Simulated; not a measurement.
# Ca4Ga4Pt4, PBE: a self-consistent calculation at fixed positions

Program: an electronic-structure code (development build), plane waves with its own PAW datasets. The cell is strained, with displaced atoms. It was generated, and needn't be a real material.

## Input

Lengths are in Å, energies in eV and positions fractional. Keys for the starting density, mixing and convergence are left out.

```yaml
crystal:
  lattice:
    - [7.068502, 0.020389, -0.000322]
    - [0.01257, 4.475484, 0.00623]
    - [-0.000341, 0.010684, 7.40238]
  atoms:
    - { symbol: Ca, position: [0.017818, 0.155761, 0.686061] }
    - { symbol: Ca, position: [0.488904, 0.760173, 0.157459] }
    - { symbol: Ca, position: [0.535497, 0.202144, 0.821622] }
    - { symbol: Ca, position: [0.998132, 0.763241, 0.322796] }
    - { symbol: Ga, position: [0.175495, 0.247109, 0.039988] }
    - { symbol: Ga, position: [0.335761, 0.739129, 0.56815] }
    - { symbol: Ga, position: [0.69773, 0.296477, 0.460486] }
    - { symbol: Ga, position: [0.836774, 0.838065, 0.962614] }
    - { symbol: Pt, position: [0.315428, 0.244592, 0.347919] }
    - { symbol: Pt, position: [0.225069, 0.769103, 0.90787] }
    - { symbol: Pt, position: [0.816078, 0.224173, 0.111838] }
    - { symbol: Pt, position: [0.695872, 0.715047, 0.609484] }
kpoints:
  mp_grid: { grid: [3, 4, 3], shift: [0.0, 0.0, 0.5] }
magnetization:
  spin_polarized: false
scf:
  occupations: { method: fermi_dirac }
  lower_state_search: "off"
hamiltonian:
  pseudopotentials: { kind: paw }
  xc: pbe
basis:
  ecutwfc: 420
```

## Result

- Free energy: -72498.2212 eV per cell, -6041.5184 eV per atom (its zero depends on the PAW datasets)
- Energy extrapolated to zero smearing: -72498.1134 eV per cell
- Valence electrons: 164
- k-points at the start of the run: 19
- Spin: not polarised

Electrons near each atom are the smooth valence density's integral over a sphere (radii in Å: Ca 1.40, Ga 1.40, Pt 1.40). The spheres may overlap, only waves up to 11 Å⁻¹ are summed, and the values aren't ionic charges.

| Atom | Electrons |
|---|---|
| Ca 1 | 8.58 |
| Ca 2 | 8.66 |
| Ca 3 | 8.62 |
| Ca 4 | 8.57 |
| Ga 5 | 12.45 |
| Ga 6 | 12.07 |
| Ga 7 | 12.45 |
| Ga 8 | 12.78 |
| Pt 9 | 16.97 |
| Pt 10 | 17.19 |
| Pt 11 | 17.34 |
| Pt 12 | 17.20 |

Long-wave Fourier components of the smooth valence density, as the integral over the cell of the density times exp(-iG·r), in electrons:

| h k l | d, Å | Re | Im |
|---|---|---|---|
| 0 0 1 | 7.402 | 6.24 | -2.02 |
| 1 0 0 | 7.068 | -1.07 | 0.29 |
| 1 0 -1 | 5.112 | 21.7 | -3.58 |
| 1 0 1 | 5.112 | 16.6 | -8.63 |
| 0 1 0 | 4.475 | 10.8 | 0.12 |
| 0 1 1 | 3.835 | -9.76 | 0.86 |
| 0 1 -1 | 3.825 | 36.2 | -5.74 |
| 1 1 0 | 3.791 | 11.2 | -4.16 |
| 1 -1 0 | 3.772 | 4.64 | 3.19 |
| 0 0 2 | 3.701 | 23.3 | -4.89 |
| 2 0 0 | 3.534 | -36.8 | 7.00 |
| 1 1 1 | 3.377 | 6.32 | 12.6 |
| 1 1 -1 | 3.371 | -2.10 | 1.01 |
| 1 -1 -1 | 3.364 | -2.27 | 12.0 |

This state isn't known to be the ground state.
